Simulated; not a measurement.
# Br6Bi2Hg, PBE: a self-consistent calculation at fixed positions

Program: an electronic-structure code (development build), plane waves with its own PAW datasets. The cell is a crystal's, with a point defect. It was generated, and needn't be a real material.

## Input

Lengths are in Å, energies in eV and positions fractional. Keys for the starting density, mixing and convergence are left out.

```yaml
crystal:
  lattice:
    - [3.695092, 6.347744, 0.001048]
    - [3.680975, -6.339575, 0.015412]
    - [2.446558, 0.010072, -6.484081]
  atoms:
    - { symbol: Br, position: [0.222487, 0.212733, 0.823137] }
    - { symbol: Br, position: [0.789556, 0.801221, 0.185444] }
    - { symbol: Br, position: [0.97785, 0.621388, 0.794904] }
    - { symbol: Br, position: [0.419954, 0.041582, 0.282001] }
    - { symbol: Br, position: [0.060342, 0.397124, 0.314701] }
    - { symbol: Br, position: [0.553003, 0.955748, 0.733531] }
    - { symbol: Bi, position: [0.153228, 0.794891, 0.017032] }
    - { symbol: Bi, position: [0.830908, 0.176144, 0.979384] }
    - { symbol: Hg, position: [0.339007, 0.678458, 0.440029] }
kpoints:
  mp_grid: { grid: [3, 3, 3], shift: [0.5, 0.5, 0.5] }
magnetization:
  spin_polarized: false
scf:
  occupations: { method: fermi_dirac }
  lower_state_search: "off"
hamiltonian:
  pseudopotentials: { kind: paw }
  xc: pbe
basis:
  ecutwfc: 420
```

## Result

- Free energy: -55306.9408 eV per cell, -6145.2156 eV per atom (its zero depends on the PAW datasets)
- Energy extrapolated to zero smearing: -55306.9125 eV per cell
- Valence electrons: 92
- k-points at the start of the run: 14
- Spin: not polarised

Electrons near each atom are the smooth valence density's integral over a sphere (radii in Å: Br 1.40, Bi 1.40, Hg 1.40). The spheres may overlap, only waves up to 11 Å⁻¹ are summed, and the values aren't ionic charges.

| Atom | Electrons |
|---|---|
| Br 1 | 6.08 |
| Br 2 | 6.14 |
| Br 3 | 6.31 |
| Br 4 | 6.20 |
| Br 5 | 6.10 |
| Br 6 | 6.07 |
| Bi 7 | 12.88 |
| Bi 8 | 12.70 |
| Hg 9 | 18.72 |

Long-wave Fourier components of the smooth valence density, as its integral over the cell times exp(-iG·r), in electrons:

| h k l | d, Å | Re | Im |
|---|---|---|---|
| 0 0 1 | 6.489 | 10.8 | -6.14 |
| 1 -1 0 | 6.344 | -28.2 | 15.6 |
| 1 0 0 | 6.069 | 6.51 | -16.6 |
| 0 1 0 | 6.063 | 6.71 | 17.0 |
| 1 0 1 | 5.332 | 17.6 | 17.9 |
| 0 1 1 | 5.319 | 23.7 | -8.38 |
| 1 -1 1 | 4.542 | 5.18 | -12.4 |
| 1 -1 -1 | 4.531 | -4.46 | -16.3 |
| 0 1 -1 | 3.876 | 6.30 | -12.7 |
| 1 0 -1 | 3.875 | 23.6 | 10.4 |
| 1 1 1 | 3.621 | 2.50 | 0.33 |
| 2 -1 0 | 3.609 | -2.31 | 0.84 |
| 1 -2 0 | 3.605 | -6.07 | 3.67 |
| 1 1 0 | 3.454 | 11.6 | 1.93 |

This state isn't known to be the ground state.
